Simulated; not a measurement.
# TeCu2Na2O6, a composed functional: a self-consistent calculation at fixed positions

Program: an electronic-structure code (development build), plane waves with its own PAW datasets. The cell matches entry 4309206 of the Crystallography Open Database, at 0.970 times its volume per atom.

## Input

Lengths are in Å, energies in eV and positions fractional. Keys for the starting density, mixing and convergence are left out.

```yaml
crystal:
  lattice:
    - [2.82425481, 4.29392259, 0.0]
    - [2.82425481, -4.29392259, 0.0]
    - [2.36651556, 0.0, -5.38086892]
  atoms:
    - { symbol: Te, position: [0.0, 0.0, 0.0] }
    - { symbol: Cu, position: [0.66475, 0.33525, 0.0] }
    - { symbol: Cu, position: [0.33525, 0.66475, 0.0] }
    - { symbol: Na, position: [0.18392, 0.81608, 0.5] }
    - { symbol: Na, position: [0.81608, 0.18392, 0.5] }
    - { symbol: O, position: [0.3568, 0.0304, 0.7879] }
    - { symbol: O, position: [0.9696, 0.6432, 0.2121] }
    - { symbol: O, position: [0.6432, 0.9696, 0.2121] }
    - { symbol: O, position: [0.0304, 0.3568, 0.7879] }
    - { symbol: O, position: [0.7574, 0.7574, 0.836] }
    - { symbol: O, position: [0.2426, 0.2426, 0.164] }
kpoints:
  mp_grid: { grid: [4, 4, 4], shift: [0.0, 0.0, 0.5] }
magnetization:
  spin_polarized: false
scf:
  occupations: { method: fermi_dirac }
  lower_state_search: "off"
hamiltonian:
  pseudopotentials: { kind: paw }
  xc: { exchange: r2scan, correlation: pbesol }
basis:
  ecutwfc: 500
```

## Result

- Free energy: -26674.9999 eV per cell, -2425.0000 eV per atom (its zero depends on the PAW datasets)
- Energy extrapolated to zero smearing: -26674.9172 eV per cell
- Valence electrons: 108
- k-points at the start of the run: 20
- Spin: not polarised

Electrons near each atom are the smooth valence density's integral over a sphere (radii in Å: Te 1.40, Cu 1.40, Na 1.40, O 0.95). The spheres may overlap, only waves up to 11 Å⁻¹ are summed, and the values aren't ionic charges.

| Atom | Electrons |
|---|---|
| Te 1 | 15.39 |
| Cu 2 | 18.99 |
| Cu 3 | 18.99 |
| Na 4 | 8.48 |
| Na 5 | 8.48 |
| O 6 | 5.80 |
| O 7 | 5.80 |
| O 8 | 5.80 |
| O 9 | 5.80 |
| O 10 | 5.80 |
| O 11 | 5.80 |

Long-wave Fourier components of the smooth valence density, as its integral over the cell times exp(-iG·r), in electrons:

| h k l | d, Å | Re | Im |
|---|---|---|---|
| 0 0 1 | 5.381 | 42.3 | 0.00 |
| 0 1 0 | 4.430 | 5.38 | 0.00 |
| 1 0 0 | 4.430 | 5.38 | 0.00 |
| 1 -1 0 | 4.294 | -13.5 | 0.00 |
| 0 1 1 | 4.205 | -9.04 | 0.00 |
| 1 0 1 | 4.205 | -9.04 | 0.00 |
| 1 -1 -1 | 3.356 | 7.60 | 0.00 |
| 1 -1 1 | 3.356 | 7.60 | 0.00 |
| 0 1 -1 | 2.956 | -10.9 | 0.00 |
| 1 0 -1 | 2.956 | -10.9 | 0.00 |
| 1 1 1 | 2.814 | 26.4 | 0.00 |
| 0 1 2 | 2.760 | -7.18 | 0.00 |
| 1 0 2 | 2.760 | -7.18 | 0.00 |
| 0 0 2 | 2.690 | 29.7 | 0.00 |

This state isn't known to be the ground state.
